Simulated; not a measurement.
# Na16Te8, r2SCAN: a self-consistent calculation at fixed positions

Program: an electronic-structure code (development build), plane waves with its own PAW datasets. The cell is strained, with displaced atoms. It was generated, and needn't be a real material.

## Input

Lengths are in Å, energies in eV and positions fractional. Keys for the starting density, mixing and convergence are left out.

```yaml
crystal:
  lattice:
    - [-0.034452, 7.422943, 7.541474]
    - [10.812686, 0.084701, 3.634358]
    - [7.332309, 0.064348, -7.640273]
  atoms:
    - { symbol: Na, position: [0.230398, 0.116082, 0.094224] }
    - { symbol: Na, position: [0.727614, 0.118939, 0.075244] }
    - { symbol: Na, position: [0.264412, 0.108178, 0.619214] }
    - { symbol: Na, position: [0.31772, 0.57894, 0.371306] }
    - { symbol: Na, position: [0.714432, 0.137604, 0.504767] }
    - { symbol: Na, position: [0.745578, 0.626846, 0.277088] }
    - { symbol: Na, position: [0.284762, 0.599311, 0.848002] }
    - { symbol: Na, position: [0.738961, 0.621345, 0.803733] }
    - { symbol: Na, position: [0.805122, 0.356209, 0.208986] }
    - { symbol: Na, position: [0.236977, 0.404392, 0.170428] }
    - { symbol: Na, position: [0.752721, 0.392283, 0.687195] }
    - { symbol: Na, position: [0.751663, 0.862285, 0.439644] }
    - { symbol: Na, position: [0.224489, 0.370529, 0.680838] }
    - { symbol: Na, position: [0.237497, 0.873147, 0.432762] }
    - { symbol: Na, position: [0.806872, 0.852938, 0.957596] }
    - { symbol: Na, position: [0.249139, 0.874489, 0.949826] }
    - { symbol: Te, position: [0.039002, 0.991442, 0.015294] }
    - { symbol: Te, position: [0.451981, 0.014639, 0.994256] }
    - { symbol: Te, position: [0.999331, 0.012508, 0.51349] }
    - { symbol: Te, position: [0.003792, 0.498913, 0.223979] }
    - { symbol: Te, position: [0.500851, 0.999946, 0.501016] }
    - { symbol: Te, position: [0.511575, 0.469433, 0.277669] }
    - { symbol: Te, position: [0.027679, 0.500036, 0.745752] }
    - { symbol: Te, position: [0.492648, 0.499725, 0.742182] }
kpoints:
  mp_grid: { grid: [3, 2, 3], shift: [0.0, 0.0, 0.0] }
magnetization:
  spin_polarized: false
scf:
  occupations: { method: fermi_dirac }
  lower_state_search: "off"
hamiltonian:
  pseudopotentials: { kind: paw }
  xc: r2scan
basis:
  ecutwfc: 500
```

## Result

- Free energy: -79801.3105 eV per cell, -3325.0546 eV per atom (its zero depends on the PAW datasets)
- Energy extrapolated to zero smearing: -79801.3105 eV per cell
- Valence electrons: 272
- k-points at the start of the run: 10
- Spin: not polarised

Electrons near each atom are the smooth valence density's integral over a sphere (radii in Å: Na 1.40, Te 1.40). The spheres may overlap, only waves up to 11 Å⁻¹ are summed, and the values aren't ionic charges.

| Atom | Electrons |
|---|---|
| Na 1 | 8.31 |
| Na 2 | 8.16 |
| Na 3 | 8.25 |
| Na 4 | 8.27 |
| Na 5 | 8.30 |
| Na 6 | 8.17 |
| Na 7 | 8.21 |
| Na 8 | 8.21 |
| Na 9 | 8.25 |
| Na 10 | 8.28 |
| Na 11 | 8.19 |
| Na 12 | 8.20 |
| Na 13 | 8.27 |
| Na 14 | 8.20 |
| Na 15 | 8.20 |
| Na 16 | 8.28 |
| Te 17 | 14.20 |
| Te 18 | 14.20 |
| Te 19 | 14.19 |
| Te 20 | 14.21 |
| Te 21 | 14.17 |
| Te 22 | 14.22 |
| Te 23 | 14.19 |
| Te 24 | 14.19 |

Long-wave Fourier components of the smooth valence density, as its integral over the cell times exp(-iG·r), in electrons:

| h k l | d, Å | Re | Im |
|---|---|---|---|
| 1 0 -1 | 9.099 | 1.54 | -8.08 |
| 0 1 1 | 8.879 | -2.07 | 0.42 |
| 1 1 0 | 8.516 | -0.01 | -4.01 |
| 0 1 0 | 8.433 | -3.63 | -4.66 |
| 1 0 0 | 7.428 | -0.07 | -10.5 |
| 0 0 1 | 6.907 | -0.97 | -3.02 |
| 1 -1 -1 | 6.711 | -1.46 | -15.1 |
| 1 1 -1 | 5.766 | -7.61 | -1.79 |
| 0 2 1 | 5.544 | 3.85 | 0.65 |
| 1 -1 -2 | 5.290 | -1.51 | -3.00 |
| 1 2 0 | 5.159 | 0.25 | -11.8 |
| 2 1 -1 | 5.060 | 8.94 | 1.05 |
| 1 1 1 | 5.037 | -4.43 | -8.45 |
| 2 0 -1 | 5.035 | -8.06 | 4.02 |

This state isn't known to be the ground state.
